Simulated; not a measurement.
# Br4Be2, a composed functional: a self-consistent calculation at fixed positions

Program: an electronic-structure code (development build), plane waves with its own PAW datasets. The cell is strained, with displaced atoms. It was generated, and needn't be a real material.

## Input

Lengths are in Å, energies in eV and positions fractional. Keys for the starting density, mixing and convergence are left out.

```yaml
crystal:
  lattice:
    - [0.022067, 0.16478, 5.220732]
    - [5.590646, 0.036697, 0.02217]
    - [2.818571, 5.166681, -2.444623]
  atoms:
    - { symbol: Br, position: [0.107492, 0.083525, 0.246742] }
    - { symbol: Br, position: [0.896868, 0.883061, 0.789713] }
    - { symbol: Br, position: [0.394221, 0.310024, 0.784463] }
    - { symbol: Br, position: [0.61929, 0.680574, 0.228154] }
    - { symbol: Be, position: [0.27607, 0.991308, 0.008604] }
    - { symbol: Be, position: [0.772772, 0.025407, 0.998338] }
kpoints:
  mp_grid: { grid: [2, 2, 2], shift: [0, 0, 0] }
magnetization:
  spin_polarized: false
scf:
  occupations: { method: fermi_dirac }
hamiltonian:
  pseudopotentials: { kind: paw }
  xc: { preset: r2scan0, exx: 0.196 }
basis:
  ecutwfc: 500
```

## Result

The hybrid ran on the mesh above. Its free energy and density were then corrected to a 4×4×4 mesh, by adding the change that an r2SCAN run showed between the two meshes.

- Free energy: -11362.9679 eV per cell, -1893.8280 eV per atom (its zero depends on the PAW datasets)
- Valence electrons: 32
- k-points at the start of the run: 8
- Spin: not polarised

Electrons near each atom are the smooth valence density's integral over a sphere (radii in Å: Br 1.40, Be 1.31). The spheres may overlap, only waves up to 11 Å⁻¹ are summed, and the values aren't ionic charges.

| Atom | Electrons |
|---|---|
| Br 1 | 6.25 |
| Br 2 | 6.23 |
| Br 3 | 6.31 |
| Br 4 | 6.27 |
| Be 5 | 2.56 |
| Be 6 | 2.62 |

Long-wave Fourier components of the smooth valence density, as its integral over the cell times exp(-iG·r), in electrons:

| h k l | d, Å | Re | Im |
|---|---|---|---|
| 0 0 1 | 5.223 | 5.73 | -0.34 |
| 0 1 1 | 4.955 | 5.92 | -0.17 |
| 0 1 0 | 4.903 | 6.40 | 0.65 |
| 1 0 0 | 4.783 | 0.26 | 0.24 |
| 1 0 -1 | 4.555 | -0.55 | 0.69 |
| 1 1 0 | 3.827 | -0.02 | 0.23 |
| 1 -1 -1 | 3.798 | -1.03 | 0.09 |
| 1 1 1 | 3.169 | -12.0 | 0.45 |
| 1 -1 0 | 3.126 | 11.5 | -1.07 |
| 1 -1 -2 | 3.021 | -11.4 | -0.66 |
| 1 1 -1 | 3.011 | 10.8 | 1.29 |
| 1 0 1 | 2.981 | -0.01 | 0.11 |
| 0 1 2 | 2.973 | -0.54 | 0.37 |
| 0 1 -1 | 2.939 | -0.81 | 0.39 |

This state isn't known to be the ground state.
